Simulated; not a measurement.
# V2Cl2O2, PBE: a self-consistent calculation at fixed positions

Program: an electronic-structure code (development build), plane waves with its own PAW datasets. The cell is strained, with displaced atoms. It was generated, and needn't be a real material.

## Input

Lengths are in Å, energies in eV and positions fractional. Keys for the starting density, mixing and convergence are left out.

```yaml
crystal:
  lattice:
    - [3.74086, 0.010916, -0.025321]
    - [0.00953, 3.262715, -0.01058]
    - [-0.052987, -0.025361, 7.836318]
  atoms:
    - { symbol: V, position: [0.015173, 0.502502, 0.134585] }
    - { symbol: V, position: [0.483257, 0.011027, 0.902905] }
    - { symbol: Cl, position: [0.01756, 0.007256, 0.348803] }
    - { symbol: Cl, position: [0.44678, 0.479157, 0.676527] }
    - { symbol: O, position: [0.016504, 0.982059, 0.956403] }
    - { symbol: O, position: [0.526961, 0.493908, 0.042425] }
kpoints:
  mp_grid: { grid: [5, 6, 3], shift: [0.5, 0.0, 0.0] }
magnetization:
  spin_polarized: false
scf:
  occupations: { method: fermi_dirac }
  lower_state_search: "off"
hamiltonian:
  pseudopotentials: { kind: paw }
  xc: pbe
basis:
  ecutwfc: 420
```

## Result

- Free energy: -9123.2175 eV per cell, -1520.5363 eV per atom (its zero depends on the PAW datasets)
- Energy extrapolated to zero smearing: -9123.0735 eV per cell
- Valence electrons: 52
- k-points at the start of the run: 46
- Spin: not polarised

Electrons near each atom are the smooth valence density's integral over a sphere (radii in Å: V 1.40, Cl 1.28, O 0.95). The spheres may overlap, only waves up to 11 Å⁻¹ are summed, and the values aren't ionic charges.

| Atom | Electrons |
|---|---|
| V 1 | 12.52 |
| V 2 | 13.04 |
| Cl 3 | 6.27 |
| Cl 4 | 6.25 |
| O 5 | 5.77 |
| O 6 | 5.79 |

Long-wave Fourier components of the smooth valence density, as its integral over the cell times exp(-iG·r), in electrons:

| h k l | d, Å | Re | Im |
|---|---|---|---|
| 0 0 1 | 7.836 | 22.2 | -1.51 |
| 0 0 2 | 3.918 | 6.45 | 0.20 |
| 1 0 0 | 3.741 | 0.32 | -3.53 |
| 1 0 -1 | 3.393 | -3.05 | 15.8 |
| 1 0 1 | 3.358 | -0.85 | -16.1 |
| 0 1 0 | 3.263 | -0.05 | -0.82 |
| 0 1 -1 | 3.019 | 0.22 | -7.03 |
| 0 1 1 | 3.005 | 1.28 | 7.49 |
| 1 0 -2 | 2.724 | -3.05 | 6.34 |
| 1 0 2 | 2.687 | -2.66 | -4.79 |
| 0 0 3 | 2.612 | 3.02 | 1.69 |
| 0 1 -2 | 2.515 | 3.88 | -22.1 |
| 0 1 2 | 2.499 | 4.08 | 22.5 |
| 1 1 0 | 2.466 | -1.84 | 0.78 |

This state isn't known to be the ground state.
